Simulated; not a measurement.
# Ru4Al4, r2SCAN with spin-orbit coupling: a self-consistent calculation at fixed positions

Program: an electronic-structure code (development build), plane waves with its own PAW datasets. The cell is strained, with displaced atoms. It was generated, and needn't be a real material.

## Input

Lengths are in Å, energies in eV and positions fractional. Keys for the starting density, mixing and convergence are left out.

```yaml
crystal:
  lattice:
    - [3.058696, 0.049767, -3.087136]
    - [0.026133, 6.03782, -0.073402]
    - [3.089495, -0.023635, 3.117934]
  atoms:
    - { symbol: Ru, position: [0.973311, 0.294908, 0.491988] }
    - { symbol: Ru, position: [0.064871, 0.743173, 0.543573] }
    - { symbol: Ru, position: [0.571397, 0.213924, 0.982348] }
    - { symbol: Ru, position: [0.478532, 0.780576, 0.989309] }
    - { symbol: Al, position: [0.010377, 0.023622, 0.987956] }
    - { symbol: Al, position: [0.038069, 0.49815, 0.930609] }
    - { symbol: Al, position: [0.448472, 0.012831, 0.526042] }
    - { symbol: Al, position: [0.472862, 0.500119, 0.445346] }
kpoints:
  mp_grid: { grid: [4, 3, 4], shift: [0.0, 0.5, 0.0] }
magnetization:
  noncollinear: true
  spin_orbit: true
scf:
  occupations: { method: fermi_dirac }
hamiltonian:
  pseudopotentials: { kind: paw_fr }
  xc: r2scan
basis:
  ecutwfc: 500
```

## Result

- Free energy: -25699.9244 eV per cell, -3212.4906 eV per atom (its zero depends on the PAW datasets)
- Energy extrapolated to zero smearing: -25699.8361 eV per cell
- Valence electrons: 76
- k-points at the start of the run: 26
- Spin: spinor wavefunctions, with every site's spin moment under 0.01 μB

Electrons near each atom are the smooth valence density's integral over a sphere (radii in Å: Ru 1.40, Al 1.40). The spheres may overlap, only waves up to 11 Å⁻¹ are summed, and the values aren't ionic charges.

| Atom | Electrons |
|---|---|
| Ru 1 | 15.41 |
| Ru 2 | 15.49 |
| Ru 3 | 15.46 |
| Ru 4 | 15.32 |
| Al 5 | 2.75 |
| Al 6 | 2.71 |
| Al 7 | 2.63 |
| Al 8 | 2.58 |

Long-wave Fourier components of the smooth valence density, as its integral over the cell times exp(-iG·r), in electrons:

| h k l | d, Å | Re | Im |
|---|---|---|---|
| 0 1 0 | 6.036 | 1.30 | 0.15 |
| 0 0 1 | 4.389 | 0.33 | 5.54 |
| 1 0 0 | 4.345 | 0.23 | -0.29 |
| 0 1 -1 | 3.568 | 11.4 | -0.59 |
| 1 1 0 | 3.566 | 4.61 | -0.97 |
| 0 1 1 | 3.532 | 5.21 | 0.58 |
| 1 -1 0 | 3.488 | -20.0 | 1.96 |
| 1 0 -1 | 3.102 | -36.1 | 4.54 |
| 1 0 1 | 3.074 | -34.2 | 6.08 |
| 0 2 0 | 3.018 | -33.6 | 3.50 |
| 1 1 -1 | 2.786 | 2.58 | -0.10 |
| 1 1 1 | 2.749 | -3.61 | 1.42 |
| 1 -1 -1 | 2.732 | -3.52 | 3.40 |
| 1 -1 1 | 2.729 | 2.03 | -0.62 |

This state isn't known to be the ground state.
